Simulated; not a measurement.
# MgCl2O2H4, a composed functional: a self-consistent calculation at fixed positions

Program: an electronic-structure code (development build), plane waves with its own PAW datasets. The cell comes from a database entry, at a slightly scaled volume.

## Input

Lengths are in Å, energies in eV and positions fractional. Keys for the starting density, mixing and convergence are left out.

```yaml
crystal:
  lattice:
    - [3.662195, 4.237619, 0.0]
    - [3.662195, -4.237619, 0.0]
    - [0.563311, 0.0, -3.572754]
  atoms:
    - { symbol: Mg, position: [0.0, 0.0, 0.0] }
    - { symbol: Cl, position: [0.2441, 0.2441, 0.4297] }
    - { symbol: Cl, position: [0.7559, 0.7559, 0.5703] }
    - { symbol: O, position: [0.2363, 0.7637, 0.0] }
    - { symbol: O, position: [0.7637, 0.2363, 0.0] }
    - { symbol: H, position: [0.390414, 0.770499, 0.852232] }
    - { symbol: H, position: [0.229501, 0.609586, 0.147768] }
    - { symbol: H, position: [0.609586, 0.229501, 0.147768] }
    - { symbol: H, position: [0.770499, 0.390414, 0.852232] }
kpoints:
  mp_grid: { grid: [3, 3, 5], shift: [0.0, 0.0, 0.0] }
magnetization:
  spin_polarized: false
scf:
  occupations: { method: fermi_dirac }
  lower_state_search: "off"
hamiltonian:
  pseudopotentials: { kind: paw }
  xc: { exchange: rpw86, correlation: pbe }
basis:
  ecutwfc: 420
```

## Result

- Free energy: -5341.4131 eV per cell, -593.4903 eV per atom (its zero depends on the PAW datasets)
- Energy extrapolated to zero smearing: -5341.4131 eV per cell
- Valence electrons: 40
- k-points at the start of the run: 16
- Spin: not polarised

Electrons near each atom are the smooth valence density's integral over a sphere (radii in Å: Mg 1.40, Cl 1.28, O 0.95, H 0.66). The spheres may overlap, only waves up to 11 Å⁻¹ are summed, and the values aren't ionic charges.

| Atom | Electrons |
|---|---|
| Mg 1 | 9.30 |
| Cl 2 | 6.28 |
| Cl 3 | 6.28 |
| O 4 | 6.05 |
| O 5 | 6.05 |
| H 6 | 1.06 |
| H 7 | 1.06 |
| H 8 | 1.06 |
| H 9 | 1.06 |

Long-wave Fourier components of the smooth valence density, as its integral over the cell times exp(-iG·r), in electrons:

| h k l | d, Å | Re | Im |
|---|---|---|---|
| 0 1 0 | 5.503 | 9.04 | 0.00 |
| 1 0 0 | 5.503 | 9.04 | 0.00 |
| 1 -1 0 | 4.238 | 5.70 | 0.00 |
| 1 1 0 | 3.618 | 9.98 | 0.00 |
| 0 0 1 | 3.573 | 10.9 | 0.00 |
| 0 1 1 | 3.173 | 3.79 | 0.00 |
| 1 0 1 | 3.173 | 3.79 | 0.00 |
| 0 1 -1 | 2.846 | 10.2 | 0.00 |
| 1 0 -1 | 2.846 | 10.2 | 0.00 |
| 1 1 1 | 2.767 | 22.5 | 0.00 |
| 0 2 0 | 2.751 | -8.56 | 0.00 |
| 2 0 0 | 2.751 | -8.56 | 0.00 |
| 1 -1 1 | 2.732 | -7.96 | 0.00 |
| 1 -1 -1 | 2.732 | -7.96 | 0.00 |

This state isn't known to be the ground state.
